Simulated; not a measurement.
# Ba2H2I2, PBE: a self-consistent calculation at fixed positions

Program: an electronic-structure code (development build), plane waves with its own PAW datasets. The cell is a slab in vacuum. It was generated, and needn't be a real material.

## Input

Lengths are in Å, energies in eV and positions fractional. Keys for the starting density, mixing and convergence are left out.

```yaml
crystal:
  lattice:
    - [4.780753, 0.0, 0.0]
    - [0.1731, 8.746357, 0.0]
    - [0.0, 0.0, 12.75502]
  atoms:
    - { symbol: Ba, position: [0.479005, 0.028537, 0.197599] }
    - { symbol: Ba, position: [0.985148, 0.616492, 0.234497] }
    - { symbol: H, position: [0.980063, 0.892453, 0.131738] }
    - { symbol: H, position: [0.496294, 0.754641, 0.296288] }
    - { symbol: I, position: [0.500893, 0.655406, 0.024203] }
    - { symbol: I, position: [0.986963, 0.25403, 0.074005] }
kpoints:
  mp_grid: { grid: [4, 2, 1], shift: [0.0, 0.0, 0.0] }
magnetization:
  spin_polarized: false
scf:
  occupations: { method: fermi_dirac }
  lower_state_search: "off"
hamiltonian:
  pseudopotentials: { kind: paw }
  xc: pbe
basis:
  ecutwfc: 420
```

## Result

- Free energy: -26961.3550 eV per cell, -4493.5592 eV per atom (its zero depends on the PAW datasets)
- Energy extrapolated to zero smearing: -26961.3545 eV per cell
- Valence electrons: 56
- k-points at the start of the run: 6
- Spin: not polarised

Electrons near each atom are the smooth valence density's integral over a sphere (radii in Å: Ba 1.40, H 0.66, I 1.40). The spheres may overlap, only waves up to 11 Å⁻¹ are summed, and the values aren't ionic charges.

| Atom | Electrons |
|---|---|
| Ba 1 | 7.31 |
| Ba 2 | 7.30 |
| H 3 | 0.59 |
| H 4 | 0.61 |
| I 5 | 15.07 |
| I 6 | 15.09 |

Long-wave Fourier components of the smooth valence density, as the integral over the cell of the density times exp(-iG·r), in electrons:

| h k l | d, Å | Re | Im |
|---|---|---|---|
| 0 0 1 | 12.755 | 35.7 | -29.3 |
| 0 1 0 | 8.746 | -6.45 | 3.40 |
| 0 1 1 | 7.213 | -5.92 | -1.69 |
| 0 1 -1 | 7.213 | -7.06 | -0.28 |
| 0 0 2 | 6.378 | 9.14 | -23.3 |
| 0 1 2 | 5.153 | -15.9 | -2.65 |
| 0 1 -2 | 5.153 | -0.49 | -0.48 |
| 1 0 0 | 4.780 | -0.05 | 1.07 |
| 1 0 1 | 4.476 | -1.14 | -3.07 |
| 1 0 -1 | 4.476 | -1.92 | 4.94 |
| 0 2 0 | 4.373 | -13.0 | -18.0 |
| 0 0 3 | 4.252 | 7.21 | -9.94 |
| 1 1 0 | 4.230 | -1.18 | -20.4 |
| 1 -1 0 | 4.160 | -2.03 | 18.2 |

This state isn't known to be the ground state.
